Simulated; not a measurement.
# V4Ge4, a composed functional: a self-consistent calculation at fixed positions

Program: an electronic-structure code (development build), plane waves with its own PAW datasets. The cell is a known structure type with other elements put in, then strained and with its atoms displaced. It was generated, and needn't be a real material.

## Input

Lengths are in Å, energies in eV and positions fractional. Keys for the starting density, mixing and convergence are left out.

```yaml
crystal:
  lattice:
    - [4.10596, -0.021768, -0.010792]
    - [2.085454, -5.830954, -0.024304]
    - [0.016099, -0.018908, -5.955938]
  atoms:
    - { symbol: V, position: [0.457963, 0.087729, 0.744488] }
    - { symbol: V, position: [0.56357, 0.883007, 0.250055] }
    - { symbol: Ge, position: [0.112442, 0.791613, 0.938369] }
    - { symbol: Ge, position: [0.908611, 0.217082, 0.473048] }
    - { symbol: Ge, position: [0.906974, 0.167757, 0.05593] }
    - { symbol: Ge, position: [0.070198, 0.81939, 0.529224] }
    - { symbol: V, position: [0.693627, 0.555108, 0.743063] }
    - { symbol: V, position: [0.288616, 0.44698, 0.24808] }
kpoints:
  mp_grid: { grid: [5, 3, 3], shift: [0.0, 0.0, 0.5] }
magnetization:
  spin_polarized: false
scf:
  occupations: { method: fermi_dirac }
  lower_state_search: "off"
hamiltonian:
  pseudopotentials: { kind: paw }
  xc:
    exchange: { pbe: { weight: 1.0, kappa: 1.123, mu: 0.1073 } }
    correlation: lda
basis:
  ecutwfc: 420
```

## Result

- Free energy: -28701.8124 eV per cell, -3587.7266 eV per atom (its zero depends on the PAW datasets)
- Energy extrapolated to zero smearing: -28701.5977 eV per cell
- Valence electrons: 108
- k-points at the start of the run: 23
- Spin: not polarised

Electrons near each atom are the smooth valence density's integral over a sphere (radii in Å: V 1.40, Ge 1.40). The spheres may overlap, only waves up to 11 Å⁻¹ are summed, and the values aren't ionic charges.

| Atom | Electrons |
|---|---|
| V 1 | 11.90 |
| V 2 | 11.89 |
| Ge 3 | 13.26 |
| Ge 4 | 13.21 |
| Ge 5 | 13.18 |
| Ge 6 | 13.24 |
| V 7 | 11.84 |
| V 8 | 11.79 |

Long-wave Fourier components of the smooth valence density, as its integral over the cell times exp(-iG·r), in electrons:

| h k l | d, Å | Re | Im |
|---|---|---|---|
| 0 0 1 | 5.956 | -2.06 | 0.58 |
| 0 1 0 | 5.820 | 13.8 | 2.12 |
| 0 1 1 | 4.176 | -4.91 | 2.54 |
| 0 1 -1 | 4.149 | 6.80 | 0.88 |
| 1 1 0 | 3.885 | 15.7 | -0.01 |
| 1 0 0 | 3.859 | 12.5 | 1.15 |
| 1 1 1 | 3.265 | 7.91 | 3.16 |
| 1 1 -1 | 3.244 | -4.21 | 1.13 |
| 1 0 1 | 3.243 | -6.83 | -3.51 |
| 1 0 -1 | 3.234 | 3.00 | -1.30 |
| 0 0 2 | 2.978 | -0.64 | -1.25 |
| 0 2 0 | 2.910 | -10.9 | 0.71 |
| 1 2 0 | 2.835 | -13.6 | -0.09 |
| 1 -1 0 | 2.805 | -7.43 | 2.30 |

This state isn't known to be the ground state.
